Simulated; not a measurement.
# Er2O8Cr2, PBE: a self-consistent calculation at fixed positions

Program: an electronic-structure code (development build), plane waves with its own PAW datasets. The cell is strained, with displaced atoms. It was generated, and needn't be a real material.

## Input

Lengths are in Å, energies in eV and positions fractional. Keys for the starting density, mixing and convergence are left out.

```yaml
crystal:
  lattice:
    - [-3.605213, 3.573441, 2.993321]
    - [3.619449, -3.674921, 3.125143]
    - [3.486669, 3.556378, -3.108926]
  atoms:
    - { symbol: Er, position: [0.880676, 0.129214, 0.749428] }
    - { symbol: Er, position: [0.118992, 0.871558, 0.250114] }
    - { symbol: O, position: [0.62941, 0.192242, 0.436741] }
    - { symbol: O, position: [0.194659, 0.257627, 0.558721] }
    - { symbol: O, position: [0.257957, 0.196944, 0.060423] }
    - { symbol: O, position: [0.202708, 0.633829, 0.935071] }
    - { symbol: O, position: [0.368211, 0.799525, 0.560996] }
    - { symbol: O, position: [0.811787, 0.373316, 0.068241] }
    - { symbol: O, position: [0.737386, 0.798717, 0.937132] }
    - { symbol: O, position: [0.801056, 0.736066, 0.435848] }
    - { symbol: Cr, position: [0.630145, 0.37992, 0.260586] }
    - { symbol: Cr, position: [0.373873, 0.625659, 0.755329] }
kpoints:
  mp_grid: { grid: [4, 4, 4], shift: [0.0, 0.5, 0.0] }
magnetization:
  spin_polarized: false
scf:
  occupations: { method: fermi_dirac }
  lower_state_search: "off"
hamiltonian:
  pseudopotentials: { kind: paw }
  xc: pbe
basis:
  ecutwfc: 420
```

## Result

- Free energy: -35476.7281 eV per cell, -2956.3940 eV per atom (its zero depends on the PAW datasets)
- Energy extrapolated to zero smearing: -35476.1416 eV per cell
- Valence electrons: 120
- k-points at the start of the run: 32
- Spin: not polarised

Electrons near each atom are the smooth valence density's integral over a sphere (radii in Å: Er 1.40, O 0.95, Cr 1.40). The spheres may overlap, only waves up to 11 Å⁻¹ are summed, and the values aren't ionic charges.

| Atom | Electrons |
|---|---|
| Er 1 | 20.13 |
| Er 2 | 20.14 |
| O 3 | 5.69 |
| O 4 | 5.69 |
| O 5 | 5.68 |
| O 6 | 5.75 |
| O 7 | 5.67 |
| O 8 | 5.68 |
| O 9 | 5.72 |
| O 10 | 5.73 |
| Cr 11 | 15.74 |
| Cr 12 | 15.99 |

Long-wave Fourier components of the smooth valence density, as its integral over the cell times exp(-iG·r), in electrons:

| h k l | d, Å | Re | Im |
|---|---|---|---|
| 1 -1 0 | 5.116 | 0.47 | 0.36 |
| 0 0 1 | 4.949 | -0.61 | -0.26 |
| 0 1 -1 | 4.717 | -9.26 | 0.68 |
| 0 1 0 | 4.643 | 7.30 | 0.46 |
| 1 0 -1 | 4.626 | 7.51 | -0.48 |
| 1 0 0 | 4.567 | 9.53 | 0.03 |
| 1 -1 1 | 3.562 | -57.9 | 0.95 |
| 1 -1 -1 | 3.552 | 58.1 | 1.07 |
| 1 1 -1 | 3.058 | -1.51 | -0.62 |
| 1 -2 1 | 2.892 | 3.22 | -0.46 |
| 1 -2 0 | 2.872 | 2.64 | 0.16 |
| 2 -1 -1 | 2.829 | -1.88 | -0.53 |
| 0 1 -2 | 2.826 | 3.23 | 0.97 |
| 2 -1 0 | 2.818 | 4.55 | -0.34 |

This state isn't known to be the ground state.
